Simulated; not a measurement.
# Cs4Zn16As12, a composed functional: a self-consistent calculation at fixed positions

Program: an electronic-structure code (development build), plane waves with its own PAW datasets. The cell is disordered. It was generated, and needn't be a real material.

## Input

Lengths are in Å, energies in eV and positions fractional. Keys for the starting density, mixing and convergence are left out.

```yaml
crystal:
  lattice:
    - [6.946847, -0.915305, 2.518049]
    - [-0.619553, 10.214647, -0.146053]
    - [-5.4661, -0.067925, 9.400393]
  atoms:
    - { symbol: Cs, position: [0.320577, 0.412454, 0.065219] }
    - { symbol: Cs, position: [0.049475, 0.249576, 0.360661] }
    - { symbol: Cs, position: [0.771702, 0.097423, 0.655942] }
    - { symbol: Cs, position: [0.568258, 0.686335, 0.662915] }
    - { symbol: Zn, position: [0.390554, 0.061831, 0.419878] }
    - { symbol: Zn, position: [0.547677, 0.356383, 0.803158] }
    - { symbol: Zn, position: [0.484701, 0.55528, 0.360956] }
    - { symbol: Zn, position: [0.258168, 0.960088, 0.15142] }
    - { symbol: Zn, position: [0.749611, 0.601899, 0.960824] }
    - { symbol: Zn, position: [0.686906, 0.404713, 0.554888] }
    - { symbol: Zn, position: [0.085153, 0.64004, 0.227884] }
    - { symbol: Zn, position: [0.407217, 0.742954, 0.159287] }
    - { symbol: Zn, position: [0.04808, 0.911058, 0.534761] }
    - { symbol: Zn, position: [0.639544, 0.851964, 0.371141] }
    - { symbol: Zn, position: [0.611174, 0.071577, 0.238845] }
    - { symbol: Zn, position: [0.933213, 0.944245, 0.224692] }
    - { symbol: Zn, position: [0.085163, 0.518326, 0.787667] }
    - { symbol: Zn, position: [0.731022, 0.29657, 0.099709] }
    - { symbol: Zn, position: [0.243655, 0.166347, 0.767118] }
    - { symbol: Zn, position: [0.289316, 0.802616, 0.411298] }
    - { symbol: As, position: [0.14707, 0.565631, 0.479433] }
    - { symbol: As, position: [0.536153, 0.289151, 0.334819] }
    - { symbol: As, position: [0.336307, 0.934998, 0.722241] }
    - { symbol: As, position: [0.885093, 0.324635, 0.897368] }
    - { symbol: As, position: [0.78336, 0.482557, 0.278121] }
    - { symbol: As, position: [0.25366, 0.392679, 0.64393] }
    - { symbol: As, position: [0.041043, 0.788988, 0.93684] }
    - { symbol: As, position: [0.852585, 0.675946, 0.447423] }
    - { symbol: As, position: [0.750175, 0.707092, 0.180227] }
    - { symbol: As, position: [0.745773, 0.901624, 0.915395] }
    - { symbol: As, position: [0.924318, 0.119383, 0.04267] }
    - { symbol: As, position: [0.349917, 0.709572, 0.912461] }
kpoints:
  mp_grid: { grid: [3, 2, 2], shift: [0.0, 0.5, 0.0] }
magnetization:
  spin_polarized: false
scf:
  occupations: { method: fermi_dirac }
  lower_state_search: "off"
hamiltonian:
  pseudopotentials: { kind: paw }
  xc: { exchange: r2scan, correlation: pbesol }
basis:
  ecutwfc: 500
```

## Result

- Free energy: -134507.3551 eV per cell, -4203.3548 eV per atom (its zero depends on the PAW datasets)
- Energy extrapolated to zero smearing: -134507.1689 eV per cell
- Valence electrons: 408
- k-points at the start of the run: 6
- Spin: not polarised

Electrons near each atom are the smooth valence density's integral over a sphere (radii in Å: Cs 1.40, Zn 1.40, As 1.40). The spheres may overlap, only waves up to 11 Å⁻¹ are summed, and the values aren't ionic charges.

| Atom | Electrons |
|---|---|
| Cs 1 | 6.71 |
| Cs 2 | 6.72 |
| Cs 3 | 6.70 |
| Cs 4 | 6.74 |
| Zn 5 | 11.05 |
| Zn 6 | 11.04 |
| Zn 7 | 11.01 |
| Zn 8 | 11.01 |
| Zn 9 | 10.99 |
| Zn 10 | 10.96 |
| Zn 11 | 11.10 |
| Zn 12 | 11.15 |
| Zn 13 | 11.00 |
| Zn 14 | 11.15 |
| Zn 15 | 11.07 |
| Zn 16 | 11.09 |
| Zn 17 | 10.96 |
| Zn 18 | 11.08 |
| Zn 19 | 10.97 |
| Zn 20 | 11.15 |
| As 21 | 13.98 |
| As 22 | 14.04 |
| As 23 | 13.79 |
| As 24 | 14.01 |
| As 25 | 14.13 |
| As 26 | 14.00 |
| As 27 | 13.86 |
| As 28 | 14.04 |
| As 29 | 14.11 |
| As 30 | 13.82 |
| As 31 | 13.92 |
| As 32 | 13.88 |

Long-wave Fourier components of the smooth valence density, as its integral over the cell times exp(-iG·r), in electrons:

| h k l | d, Å | Re | Im |
|---|---|---|---|
| 0 0 1 | 10.702 | 1.93 | -37.5 |
| 0 1 0 | 10.057 | -17.1 | 37.6 |
| 0 1 -1 | 7.408 | -11.9 | 8.67 |
| 0 1 1 | 7.253 | 40.0 | -5.99 |
| 1 0 0 | 7.203 | 0.45 | 14.7 |
| 1 0 -1 | 6.535 | -16.5 | 17.5 |
| 1 -1 0 | 6.447 | -16.1 | -25.6 |
| 1 -1 -1 | 5.913 | 16.8 | 20.1 |
| 1 0 1 | 5.540 | 60.6 | 38.4 |
| 1 1 0 | 5.403 | 17.3 | -3.03 |
| 0 0 2 | 5.351 | -13.4 | 38.2 |
| 1 -1 1 | 5.200 | -18.9 | 27.8 |
| 1 1 -1 | 5.129 | 24.8 | -6.69 |
| 0 2 0 | 5.029 | -6.72 | 17.9 |

This state isn't known to be the ground state.
